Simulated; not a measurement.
# Si2Au2Yb2, PBE: a self-consistent calculation at fixed positions

Program: an electronic-structure code (development build), plane waves with its own PAW datasets. The cell is strained, with displaced atoms. It was generated, and needn't be a real material.

## Input

Lengths are in Å, energies in eV and positions fractional. Keys for the starting density, mixing and convergence are left out.

```yaml
crystal:
  lattice:
    - [-2.206294, 3.531964, 3.788733]
    - [4.406863, -0.002464, -0.001038]
    - [2.202357, 3.530611, -3.789763]
  atoms:
    - { symbol: Si, position: [0.636985, 0.29186, 0.966369] }
    - { symbol: Si, position: [0.013858, 0.299332, 0.360081] }
    - { symbol: Au, position: [0.238049, 0.003123, 0.241333] }
    - { symbol: Au, position: [0.802012, 0.027847, 0.754451] }
    - { symbol: Yb, position: [0.645184, 0.667174, 0.325483] }
    - { symbol: Yb, position: [0.219013, 0.735962, 0.770292] }
kpoints:
  mp_grid: { grid: [4, 5, 4], shift: [0.0, 0.0, 0.5] }
magnetization:
  spin_polarized: false
scf:
  occupations: { method: fermi_dirac }
  lower_state_search: "off"
hamiltonian:
  pseudopotentials: { kind: paw }
  xc: pbe
basis:
  ecutwfc: 420
```

## Result

- Free energy: -55164.1409 eV per cell, -9194.0235 eV per atom (its zero depends on the PAW datasets)
- Energy extrapolated to zero smearing: -55164.0285 eV per cell
- Valence electrons: 94
- k-points at the start of the run: 40
- Spin: not polarised

Electrons near each atom are the smooth valence density's integral over a sphere (radii in Å: Si 1.40, Au 1.40, Yb 1.40). The spheres may overlap, only waves up to 11 Å⁻¹ are summed, and the values aren't ionic charges.

| Atom | Electrons |
|---|---|
| Si 1 | 3.42 |
| Si 2 | 3.53 |
| Au 3 | 18.04 |
| Au 4 | 18.06 |
| Yb 5 | 22.16 |
| Yb 6 | 22.10 |

Long-wave Fourier components of the smooth valence density, as its integral over the cell times exp(-iG·r), in electrons:

| h k l | d, Å | Re | Im |
|---|---|---|---|
| 0 0 1 | 5.167 | -4.60 | 0.60 |
| 1 0 0 | 5.166 | -1.41 | -2.91 |
| 1 -1 -1 | 3.810 | 10.3 | 29.4 |
| 0 1 0 | 3.809 | 15.8 | 28.4 |
| 1 0 -1 | 3.789 | -0.20 | -23.3 |
| 1 -1 0 | 3.741 | 1.89 | 0.75 |
| 0 1 1 | 3.737 | 2.18 | 1.01 |
| 1 0 1 | 3.531 | 7.52 | 7.26 |
| 2 -1 -1 | 2.662 | 15.3 | -9.78 |
| 0 1 -1 | 2.662 | 6.13 | -9.75 |
| 1 -1 -2 | 2.661 | 6.36 | -8.42 |
| 1 1 0 | 2.660 | 14.7 | -11.4 |
| 2 -1 0 | 2.591 | -33.4 | 28.3 |
| 1 -1 1 | 2.591 | -24.8 | -29.5 |

This state isn't known to be the ground state.
